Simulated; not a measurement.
# NdBr3Cs, PBE +U with spin-orbit coupling: a self-consistent calculation at fixed positions

Program: an electronic-structure code (development build), plane waves with its own PAW datasets. The cell is a known structure type with other elements put in, at an estimated volume, with no exact symmetry. It was generated, and needn't be a real material.

## Input

Lengths are in Å, energies in eV and positions fractional. Keys for the starting density, mixing and convergence are left out.

```yaml
crystal:
  lattice:
    - [6.17333571, 0.0, 0.0]
    - [0.0, 6.17333571, 0.0]
    - [0.0, 0.0, 6.17333571]
  atoms:
    - { symbol: Nd, position: [0.003033309, 0.000678381, 0.992427022] }
    - { symbol: Br, position: [0.51910935, 0.994832753, 0.985132302] }
    - { symbol: Br, position: [0.000996497, 0.507690618, 0.981305994] }
    - { symbol: Br, position: [0.987680077, 0.981610581, 0.480469025] }
    - { symbol: Cs, position: [0.520548258, 0.502243872, 0.488014134] }
kpoints:
  mp_grid: { grid: [3, 3, 3], shift: [0.5, 0.5, 0.5] }
magnetization:
  noncollinear: true
  spin_orbit: true
scf:
  occupations: { method: fermi_dirac }
hamiltonian:
  pseudopotentials: { kind: paw_fr }
  xc: pbe
  hubbard:
    projectors: all-electron-ortho-atomic
    sites: [{ species: Nd, l: f, u_eff: 4.79 }]
basis:
  ecutwfc: 420
```

## Result

- Free energy: -21370.2133 eV per cell, -4274.0427 eV per atom (its zero depends on the PAW datasets)
- Energy extrapolated to zero smearing: -21370.2105 eV per cell
- Valence electrons: 44
- k-points at the start of the run: 14
- Spin: spinor wavefunctions, with every site's spin moment under 0.01 μB

Electrons near each atom are the smooth valence density's integral over a sphere (radii in Å: Nd 1.40, Br 1.40, Cs 1.40). The spheres may overlap, only waves up to 11 Å⁻¹ are summed, and the values aren't ionic charges.

| Atom | Electrons |
|---|---|
| Nd 1 | 11.61 |
| Br 2 | 6.10 |
| Br 3 | 6.09 |
| Br 4 | 6.09 |
| Cs 5 | 6.66 |

Eigenvalues of the Hubbard occupation matrices (spin and orbital together):

- Nd 1 4f: 0.00 0.00 0.00 0.00 0.00 0.00 0.01 0.01 0.01 0.01 0.99 0.99 0.99 0.99

Long-wave Fourier components of the smooth valence density, as its integral over the cell times exp(-iG·r), in electrons:

| h k l | d, Å | Re | Im |
|---|---|---|---|
| 0 0 1 | 6.173 | 10.5 | 0.55 |
| 0 1 0 | 6.173 | 10.4 | 1.20 |
| 1 0 0 | 6.173 | 10.6 | 1.77 |
| 0 1 1 | 4.365 | 9.83 | -0.14 |
| 0 1 -1 | 4.365 | 9.76 | -0.40 |
| 1 0 1 | 4.365 | 9.80 | -0.30 |
| 1 0 -1 | 4.365 | 9.69 | -1.01 |
| 1 1 0 | 4.365 | 9.62 | 0.65 |
| 1 -1 0 | 4.365 | 9.76 | -0.38 |
| 1 1 1 | 3.564 | -7.14 | -0.97 |
| 1 1 -1 | 3.564 | -7.13 | 1.39 |
| 1 -1 1 | 3.564 | -7.26 | -0.28 |
| 1 -1 -1 | 3.564 | -7.10 | 2.09 |
| 0 0 2 | 3.087 | 19.0 | 3.17 |

A later search on this cell and these settings reached a state 507 meV per atom lower, so the state above isn't the ground state. An open f shell has many self-consistent states, and a run often ends in a higher one.
